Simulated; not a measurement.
# Tb2Hg2, PBE +U: a self-consistent calculation at fixed positions

Program: an electronic-structure code (development build), plane waves with its own PAW datasets. The cell matches entry 1523866 of the Crystallography Open Database, at 1.024 times its volume per atom.

## Input

Lengths are in Å, energies in eV and positions fractional. Keys for the starting density, mixing and convergence are left out.

```yaml
crystal:
  lattice:
    - [3.71924756, 0.0, 0.0]
    - [0.0, 7.43849512, 0.0]
    - [0.0, 0.0, 3.71924756]
  atoms:
    - { symbol: Tb, position: [0.5, 0.25, 0.5] }
    - { symbol: Tb, position: [0.5, 0.75, 0.5] }
    - { symbol: Hg, position: [0.0, 0.0, 0.0] }
    - { symbol: Hg, position: [0.0, 0.5, 0.0] }
kpoints:
  mp_grid: { grid: [5, 3, 5], shift: [0.0, 0.5, 0.0] }
magnetization:
  spin_polarized: true
scf:
  occupations: { method: fermi_dirac, width: 0.0441 }
hamiltonian:
  pseudopotentials: { kind: paw }
  xc: pbe
  hubbard:
    projectors: all-electron-ortho-atomic
    sites: [{ species: Tb, l: f, u_eff: 2.23 }]
basis:
  ecutwfc: 420
```

## Result

- Free energy: -47515.8018 eV per cell, -11878.9504 eV per atom (its zero depends on the PAW datasets)
- Energy extrapolated to zero smearing: -47515.7831 eV per cell
- Valence electrons: 78
- k-points at the start of the run: 38 (the crystal's symmetry wasn't imposed)
- Spin: collinear
- Total spin moment of the cell: about 13.2 μB

Electrons near each atom are the smooth valence density's integral over a sphere (radii in Å: Tb 1.40, Hg 1.40). The spheres may overlap, only waves up to 11 Å⁻¹ are summed, and the values aren't ionic charges. The spin moments are the program's own, from other spheres that don't overlap.

| Atom | Electrons | Spin moment, μB |
|---|---|---|
| Tb 1 | 16.69 | 6.24 |
| Tb 2 | 16.69 | 6.24 |
| Hg 3 | 18.68 | 0.05 |
| Hg 4 | 18.68 | 0.05 |

Long-wave Fourier components of the smooth valence density, as its integral over the cell times exp(-iG·r), in electrons:

| h k l | d, Å | Re | Im |
|---|---|---|---|
| 0 0 1 | 3.719 | 2.63 | 0.00 |
| 0 2 0 | 3.719 | 2.63 | 0.00 |
| 1 0 0 | 3.719 | 2.63 | 0.00 |
| 0 2 1 | 2.630 | 42.5 | 0.00 |
| 0 2 -1 | 2.630 | 42.5 | 0.00 |
| 1 0 1 | 2.630 | 42.5 | 0.00 |
| 1 0 -1 | 2.630 | 42.5 | 0.00 |
| 1 2 0 | 2.630 | 42.5 | 0.00 |
| 1 -2 0 | 2.630 | 42.5 | 0.00 |
| 1 2 1 | 2.147 | 0.32 | 0.00 |
| 1 2 -1 | 2.147 | 0.32 | 0.00 |
| 1 -2 1 | 2.147 | 0.32 | 0.00 |
| 1 -2 -1 | 2.147 | 0.32 | 0.00 |
| 0 0 2 | 1.860 | 27.4 | 0.00 |

This state isn't known to be the ground state. An open f shell has many self-consistent states, and a run often ends in a higher one.
